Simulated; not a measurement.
# Os4Se8, PBE: a self-consistent calculation at fixed positions

Program: an electronic-structure code (development build), plane waves with its own PAW datasets. The cell is a slab in vacuum. It was generated, and needn't be a real material.

## Input

Lengths are in Å, energies in eV and positions fractional. Keys for the starting density, mixing and convergence are left out.

```yaml
crystal:
  lattice:
    - [6.149196, 0.0, 0.0]
    - [-0.073691, -6.081409, 0.0]
    - [0.0, 0.0, 13.368019]
  atoms:
    - { symbol: Os, position: [0.004736, 0.997747, 0.346178] }
    - { symbol: Os, position: [0.500594, 0.990372, 0.11473] }
    - { symbol: Os, position: [0.98725, 0.488647, 0.122972] }
    - { symbol: Os, position: [0.494181, 0.4896, 0.348701] }
    - { symbol: Se, position: [0.386293, 0.360782, 0.055529] }
    - { symbol: Se, position: [0.865583, 0.607647, 0.39407] }
    - { symbol: Se, position: [0.620954, 0.103516, 0.282388] }
    - { symbol: Se, position: [0.118429, 0.878912, 0.173768] }
    - { symbol: Se, position: [0.62151, 0.615508, 0.169422] }
    - { symbol: Se, position: [0.11858, 0.378069, 0.297048] }
    - { symbol: Se, position: [0.385954, 0.884235, 0.392207] }
    - { symbol: Se, position: [0.883998, 0.112024, 0.057359] }
kpoints:
  mp_grid: { grid: [3, 3, 1], shift: [0.0, 0.0, 0.0] }
magnetization:
  spin_polarized: false
scf:
  occupations: { method: fermi_dirac }
  lower_state_search: "off"
hamiltonian:
  pseudopotentials: { kind: paw }
  xc: pbe
basis:
  ecutwfc: 420
```

## Result

- Free energy: -89286.1128 eV per cell, -7440.5094 eV per atom (its zero depends on the PAW datasets)
- Energy extrapolated to zero smearing: -89286.0393 eV per cell
- Valence electrons: 192
- k-points at the start of the run: 5
- Spin: not polarised

Electrons near each atom are the smooth valence density's integral over a sphere (radii in Å: Os 1.40, Se 1.40). The spheres may overlap, only waves up to 11 Å⁻¹ are summed, and the values aren't ionic charges.

| Atom | Electrons |
|---|---|
| Os 1 | 14.77 |
| Os 2 | 14.82 |
| Os 3 | 14.73 |
| Os 4 | 14.76 |
| Se 5 | 14.96 |
| Se 6 | 15.09 |
| Se 7 | 15.13 |
| Se 8 | 15.08 |
| Se 9 | 15.11 |
| Se 10 | 15.17 |
| Se 11 | 15.06 |
| Se 12 | 15.00 |

Long-wave Fourier components of the smooth valence density, as the integral over the cell of the density times exp(-iG·r), in electrons:

| h k l | d, Å | Re | Im |
|---|---|---|---|
| 0 0 1 | 13.368 | 16.8 | -134 |
| 0 0 2 | 6.684 | -20.3 | -2.57 |
| 1 0 0 | 6.149 | -1.13 | 2.05 |
| 0 1 0 | 6.081 | 1.99 | -1.86 |
| 1 0 1 | 5.586 | 0.65 | 1.49 |
| 1 0 -1 | 5.586 | -1.99 | 1.49 |
| 0 1 1 | 5.535 | 5.72 | -20.3 |
| 0 1 -1 | 5.535 | 0.10 | -17.9 |
| 1 0 2 | 4.525 | 1.00 | 0.44 |
| 1 0 -2 | 4.525 | -4.51 | -0.11 |
| 0 1 2 | 4.498 | -5.69 | -7.22 |
| 0 1 -2 | 4.498 | 4.90 | -2.83 |
| 0 0 3 | 4.456 | 23.9 | -50.5 |
| 1 -1 0 | 4.350 | 1.16 | -1.35 |

This state isn't known to be the ground state.
